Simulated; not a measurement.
# Te2Cu3O6Br2, PBE: a self-consistent calculation at fixed positions

Program: an electronic-structure code (development build), plane waves with its own PAW datasets. The cell is disordered. It was generated, and needn't be a real material.

## Input

Lengths are in Å, energies in eV and positions fractional. Keys for the starting density, mixing and convergence are left out.

```yaml
crystal:
  lattice:
    - [5.817012, 1.43564, 0.387329]
    - [-0.575764, 6.22785, -0.840519]
    - [1.213233, 1.106059, 6.415626]
  atoms:
    - { symbol: Te, position: [0.172472, 0.883596, 0.39627] }
    - { symbol: Te, position: [0.494661, 0.424927, 0.34559] }
    - { symbol: Cu, position: [0.257344, 0.648244, 0.772813] }
    - { symbol: Cu, position: [0.004048, 0.532392, 0.201678] }
    - { symbol: O, position: [0.815389, 0.473316, 0.67293] }
    - { symbol: O, position: [0.547349, 0.446125, 0.947454] }
    - { symbol: O, position: [0.889233, 0.184558, 0.314231] }
    - { symbol: O, position: [0.979195, 0.933826, 0.093969] }
    - { symbol: Cu, position: [0.650554, 0.88963, 0.433965] }
    - { symbol: O, position: [0.171604, 0.149199, 0.693091] }
    - { symbol: O, position: [0.576118, 0.259407, 0.683566] }
    - { symbol: Br, position: [0.315347, 0.140588, 0.010266] }
    - { symbol: Br, position: [0.798152, 0.949021, 0.80836] }
kpoints:
  mp_grid: { grid: [3, 3, 3], shift: [0.5, 0.0, 0.0] }
magnetization:
  spin_polarized: false
scf:
  occupations: { method: fermi_dirac }
  lower_state_search: "off"
hamiltonian:
  pseudopotentials: { kind: paw }
  xc: pbe
basis:
  ecutwfc: 420
```

## Result

- Free energy: -42778.7294 eV per cell, -3290.6715 eV per atom (its zero depends on the PAW datasets)
- Energy extrapolated to zero smearing: -42778.5410 eV per cell
- Valence electrons: 139
- k-points at the start of the run: 14
- Spin: not polarised

Electrons near each atom are the smooth valence density's integral over a sphere (radii in Å: Te 1.40, Cu 1.40, O 0.95, Br 1.40). The spheres may overlap, only waves up to 11 Å⁻¹ are summed, and the values aren't ionic charges.

| Atom | Electrons |
|---|---|
| Te 1 | 13.77 |
| Te 2 | 13.70 |
| Cu 3 | 17.85 |
| Cu 4 | 17.90 |
| O 5 | 5.16 |
| O 6 | 5.25 |
| O 7 | 5.32 |
| O 8 | 5.30 |
| Cu 9 | 17.93 |
| O 10 | 5.25 |
| O 11 | 5.23 |
| Br 12 | 5.79 |
| Br 13 | 5.80 |

Long-wave Fourier components of the smooth valence density, as its integral over the cell times exp(-iG·r), in electrons:

| h k l | d, Å | Re | Im |
|---|---|---|---|
| 0 0 1 | 6.356 | -18.5 | -12.3 |
| 0 1 0 | 6.248 | -7.83 | 13.5 |
| 1 0 0 | 5.708 | 3.25 | -7.03 |
| 1 0 1 | 5.000 | 23.9 | -22.7 |
| 1 1 0 | 4.541 | 12.5 | 17.4 |
| 0 1 -1 | 4.503 | -14.5 | -6.90 |
| 0 1 1 | 4.410 | -14.6 | -7.32 |
| 1 1 1 | 4.122 | -1.47 | 18.7 |
| 1 -1 0 | 3.949 | -7.69 | -1.59 |
| 1 0 -1 | 3.756 | 0.81 | 3.46 |
| 1 -1 1 | 3.717 | -6.54 | -8.79 |
| 1 1 -1 | 3.378 | 2.50 | -10.3 |
| 1 0 2 | 3.181 | -17.5 | -9.00 |
| 0 0 2 | 3.178 | -23.3 | 18.6 |

This state isn't known to be the ground state.
